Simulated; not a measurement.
# Ge2Lu2Au2, HSE06: a self-consistent calculation at fixed positions

Program: an electronic-structure code (development build), plane waves with its own PAW datasets. The cell is strained, with displaced atoms. It was generated, and needn't be a real material.

## Input

Lengths are in Å, energies in eV and positions fractional. Keys for the starting density, mixing and convergence are left out.

```yaml
crystal:
  lattice:
    - [4.307176, 0.0013, 0.038614]
    - [-2.152462, 3.749235, -0.080777]
    - [0.062751, -0.115347, 6.879091]
  atoms:
    - { symbol: Ge, position: [0.324643, 0.653446, 0.231707] }
    - { symbol: Ge, position: [0.67911, 0.362341, 0.773002] }
    - { symbol: Lu, position: [0.937703, 0.943395, 0.008588] }
    - { symbol: Lu, position: [0.05541, 0.014137, 0.522503] }
    - { symbol: Au, position: [0.416528, 0.694932, 0.709602] }
    - { symbol: Au, position: [0.734089, 0.374038, 0.189417] }
kpoints:
  mp_grid: { grid: [3, 3, 2], shift: [0, 0, 0] }
magnetization:
  spin_polarized: false
scf:
  occupations: { method: fermi_dirac, width: 0.1014 }
hamiltonian:
  pseudopotentials: { kind: paw }
  xc: hse06
basis:
  ecutwfc: 420
```

## Result

The hybrid ran on the mesh above. Its free energy and density were then corrected to a 5×5×3 mesh, by adding the change that a PBE run showed between the two meshes.

- Free energy: -64362.7496 eV per cell, -10727.1249 eV per atom (its zero depends on the PAW datasets)
- Valence electrons: 116
- k-points at the start of the run: 10
- Spin: not polarised

Electrons near each atom are the smooth valence density's integral over a sphere (radii in Å: Ge 1.40, Lu 1.40, Au 1.40). The spheres may overlap, only waves up to 11 Å⁻¹ are summed, and the values aren't ionic charges.

| Atom | Electrons |
|---|---|
| Ge 1 | 13.41 |
| Ge 2 | 13.43 |
| Lu 3 | 23.19 |
| Lu 4 | 22.92 |
| Au 5 | 18.28 |
| Au 6 | 18.35 |

Long-wave Fourier components of the smooth valence density, as the integral over the cell of the density times exp(-iG·r), in electrons:

| h k l | d, Å | Re | Im |
|---|---|---|---|
| 0 0 1 | 6.875 | 5.61 | 2.61 |
| 0 1 0 | 3.748 | 9.49 | 8.91 |
| 1 0 0 | 3.736 | 12.9 | 7.79 |
| 1 -1 0 | 3.733 | 16.9 | -1.62 |
| 0 0 2 | 3.438 | -4.78 | -21.9 |
| 0 1 -1 | 3.338 | -1.42 | -3.61 |
| 1 -1 1 | 3.326 | -5.12 | 5.71 |
| 1 0 -1 | 3.284 | 0.17 | 27.3 |
| 1 0 1 | 3.281 | 1.92 | 11.9 |
| 0 1 1 | 3.246 | -7.87 | 6.32 |
| 1 -1 -1 | 3.237 | -0.63 | -9.25 |
| 0 1 -2 | 2.576 | 44.3 | 0.30 |
| 1 -1 2 | 2.570 | 46.0 | -6.86 |
| 1 0 -2 | 2.531 | 44.0 | -0.99 |

This state isn't known to be the ground state.
